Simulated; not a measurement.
# La16Sb12, a composed functional: a self-consistent calculation at fixed positions

Program: an electronic-structure code (development build), plane waves with its own PAW datasets. The cell is a slab in vacuum. It was generated, and needn't be a real material.

## Input

Lengths are in Å, energies in eV and positions fractional. Keys for the starting density, mixing and convergence are left out.

```yaml
crystal:
  lattice:
    - [8.615699, 0.0, 0.0]
    - [-2.598151, 8.015115, 0.0]
    - [0.0, 0.0, 29.92688809]
  atoms:
    - { symbol: La, position: [0.092726, 0.092914, 0.28745779] }
    - { symbol: La, position: [0.586477, 0.580755, 0.51684828] }
    - { symbol: La, position: [0.378302, 0.011765, 0.48455663] }
    - { symbol: La, position: [0.863779, 0.497718, 0.71484022] }
    - { symbol: La, position: [0.352076, 0.848876, 0.33721316] }
    - { symbol: La, position: [0.829914, 0.325324, 0.569589] }
    - { symbol: La, position: [0.776276, 0.627904, 0.37087949] }
    - { symbol: La, position: [0.261215, 0.123659, 0.60077663] }
    - { symbol: La, position: [0.871782, 0.009293, 0.48425574] }
    - { symbol: La, position: [0.351902, 0.489787, 0.71597448] }
    - { symbol: La, position: [0.344169, 0.342163, 0.40083773] }
    - { symbol: La, position: [0.825993, 0.818771, 0.63358527] }
    - { symbol: La, position: [0.777672, 0.132211, 0.37074674] }
    - { symbol: La, position: [0.264026, 0.606734, 0.59951848] }
    - { symbol: La, position: [0.084945, 0.583655, 0.45249803] }
    - { symbol: La, position: [0.576366, 0.064652, 0.68465041] }
    - { symbol: Sb, position: [0.09151, 0.455312, 0.34145298] }
    - { symbol: Sb, position: [0.57827, 0.943109, 0.57675149] }
    - { symbol: Sb, position: [0.086886, 0.960208, 0.40168731] }
    - { symbol: Sb, position: [0.564271, 0.433237, 0.63221428] }
    - { symbol: Sb, position: [0.72685, 0.84319, 0.28402552] }
    - { symbol: Sb, position: [0.19238, 0.325393, 0.51491385] }
    - { symbol: Sb, position: [0.700468, 0.325987, 0.45460577] }
    - { symbol: Sb, position: [0.189276, 0.80266, 0.68833711] }
    - { symbol: Sb, position: [0.532166, 0.284061, 0.31355971] }
    - { symbol: Sb, position: [0.005863, 0.755496, 0.54173408] }
    - { symbol: Sb, position: [0.521152, 0.764775, 0.42850754] }
    - { symbol: Sb, position: [0.005457, 0.252605, 0.66043647] }
kpoints:
  mp_grid: { grid: [3, 3, 1], shift: [0.5, 0.0, 0.0] }
magnetization:
  spin_polarized: false
scf:
  occupations: { method: fermi_dirac }
  lower_state_search: "off"
hamiltonian:
  pseudopotentials: { kind: paw }
  xc: { exchange: { slater: 0.11, rpw86: 0.89 }, correlation: pbe }
efield:
  axis: 3
  dipole_correction: true
basis:
  ecutwfc: 420
```

## Result

- Free energy: -178491.2299 eV per cell, -6374.6868 eV per atom (its zero depends on the PAW datasets)
- Energy extrapolated to zero smearing: -178490.6363 eV per cell
- Valence electrons: 356
- k-points at the start of the run: 5
- Spin: not polarised

Electrons near each atom are the smooth valence density's integral over a sphere (radii in Å: La 1.40, Sb 1.40). The spheres may overlap, only waves up to 11 Å⁻¹ are summed, and the values aren't ionic charges.

| Atom | Electrons |
|---|---|
| La 1 | 8.13 |
| La 2 | 8.19 |
| La 3 | 8.17 |
| La 4 | 8.17 |
| La 5 | 8.12 |
| La 6 | 8.18 |
| La 7 | 8.15 |
| La 8 | 8.18 |
| La 9 | 8.19 |
| La 10 | 8.13 |
| La 11 | 8.19 |
| La 12 | 8.18 |
| La 13 | 8.18 |
| La 14 | 8.18 |
| La 15 | 8.19 |
| La 16 | 8.14 |
| Sb 17 | 13.17 |
| Sb 18 | 13.21 |
| Sb 19 | 13.22 |
| Sb 20 | 13.21 |
| Sb 21 | 13.09 |
| Sb 22 | 13.22 |
| Sb 23 | 13.24 |
| Sb 24 | 13.13 |
| Sb 25 | 13.10 |
| Sb 26 | 13.21 |
| Sb 27 | 13.24 |
| Sb 28 | 13.18 |

Long-wave Fourier components of the smooth valence density, as its integral over the cell times exp(-iG·r), in electrons:

| h k l | d, Å | Re | Im |
|---|---|---|---|
| 0 0 1 | 29.927 | -242 | -0.01 |
| 0 0 2 | 14.963 | 27.5 | 0.68 |
| 0 0 3 | 9.976 | 73.1 | -1.65 |
| 1 0 0 | 8.196 | 2.04 | 2.49 |
| 0 1 0 | 8.015 | -2.26 | -3.39 |
| 1 0 1 | 7.905 | 9.35 | 2.04 |
| 1 0 -1 | 7.905 | -11.3 | -3.31 |
| 0 1 1 | 7.742 | -0.02 | -15.8 |
| 0 1 -1 | 7.742 | 2.90 | 20.6 |
| 0 0 4 | 7.482 | -26.7 | 3.06 |
| 1 0 2 | 7.188 | -3.06 | -1.30 |
| 1 0 -2 | 7.188 | 1.74 | -0.02 |
| 0 1 2 | 7.065 | 1.05 | 6.61 |
| 0 1 -2 | 7.065 | -0.69 | -2.75 |

This state isn't known to be the ground state.
